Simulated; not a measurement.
# NiF6Pt, PBE: a self-consistent calculation at fixed positions

Program: an electronic-structure code (development build), plane waves with its own PAW datasets. The cell matches entry 1536617 of the Crystallography Open Database, at 1.017 times its volume per atom.

## Input

Lengths are in Å, energies in eV and positions fractional. Keys for the starting density, mixing and convergence are left out.

```yaml
crystal:
  lattice:
    - [4.957632, 0.0, 0.0]
    - [-2.478816, 4.29344, 0.0]
    - [-2.478816, 1.431147, 4.585558]
  atoms:
    - { symbol: Ni, position: [0.5, 0.5, 0.5] }
    - { symbol: F, position: [0.242, 0.118, 0.751] }
    - { symbol: F, position: [0.882, 0.373, 0.751] }
    - { symbol: F, position: [0.627, 0.758, 0.751] }
    - { symbol: F, position: [0.758, 0.882, 0.249] }
    - { symbol: F, position: [0.118, 0.627, 0.249] }
    - { symbol: F, position: [0.373, 0.242, 0.249] }
    - { symbol: Pt, position: [0.0, 0.0, 0.0] }
kpoints:
  mp_grid: { grid: [5, 5, 4], shift: [0.0, 0.0, 0.0] }
magnetization:
  spin_polarized: false
scf:
  occupations: { method: fermi_dirac }
  lower_state_search: "off"
hamiltonian:
  pseudopotentials: { kind: paw }
  xc: pbe
basis:
  ecutwfc: 420
```

## Result

- Free energy: -23207.0937 eV per cell, -2900.8867 eV per atom (its zero depends on the PAW datasets)
- Energy extrapolated to zero smearing: -23206.9655 eV per cell
- Valence electrons: 78
- k-points at the start of the run: 51
- Spin: not polarised

Electrons near each atom are the smooth valence density's integral over a sphere (radii in Å: Ni 1.38, F 0.96, Pt 1.40). The spheres may overlap, only waves up to 11 Å⁻¹ are summed, and the values aren't ionic charges.

| Atom | Electrons |
|---|---|
| Ni 1 | 17.83 |
| F 2 | 6.75 |
| F 3 | 6.75 |
| F 4 | 6.75 |
| F 5 | 6.75 |
| F 6 | 6.75 |
| F 7 | 6.75 |
| Pt 8 | 17.85 |

Long-wave Fourier components of the smooth valence density, as its integral over the cell times exp(-iG·r), in electrons:

| h k l | d, Å | Re | Im |
|---|---|---|---|
| 0 0 1 | 4.586 | -1.36 | 0.00 |
| 0 1 0 | 4.098 | -0.80 | 0.00 |
| 1 -1 -1 | 4.098 | -0.80 | 0.00 |
| 1 0 0 | 4.098 | -0.80 | 0.00 |
| 0 1 1 | 3.642 | 31.3 | 0.00 |
| 1 0 -1 | 3.642 | 31.3 | 0.00 |
| 1 -1 0 | 3.642 | 31.3 | 0.00 |
| 0 1 -1 | 2.684 | 18.2 | 0.00 |
| 1 0 1 | 2.684 | 18.2 | 0.00 |
| 1 -1 -2 | 2.684 | 18.2 | 0.00 |
| 1 -2 -1 | 2.479 | 7.26 | 0.00 |
| 1 1 0 | 2.479 | 7.26 | 0.00 |
| 2 -1 -1 | 2.479 | 7.26 | 0.00 |
| 0 1 2 | 2.317 | -4.42 | 0.00 |

This state isn't known to be the ground state.
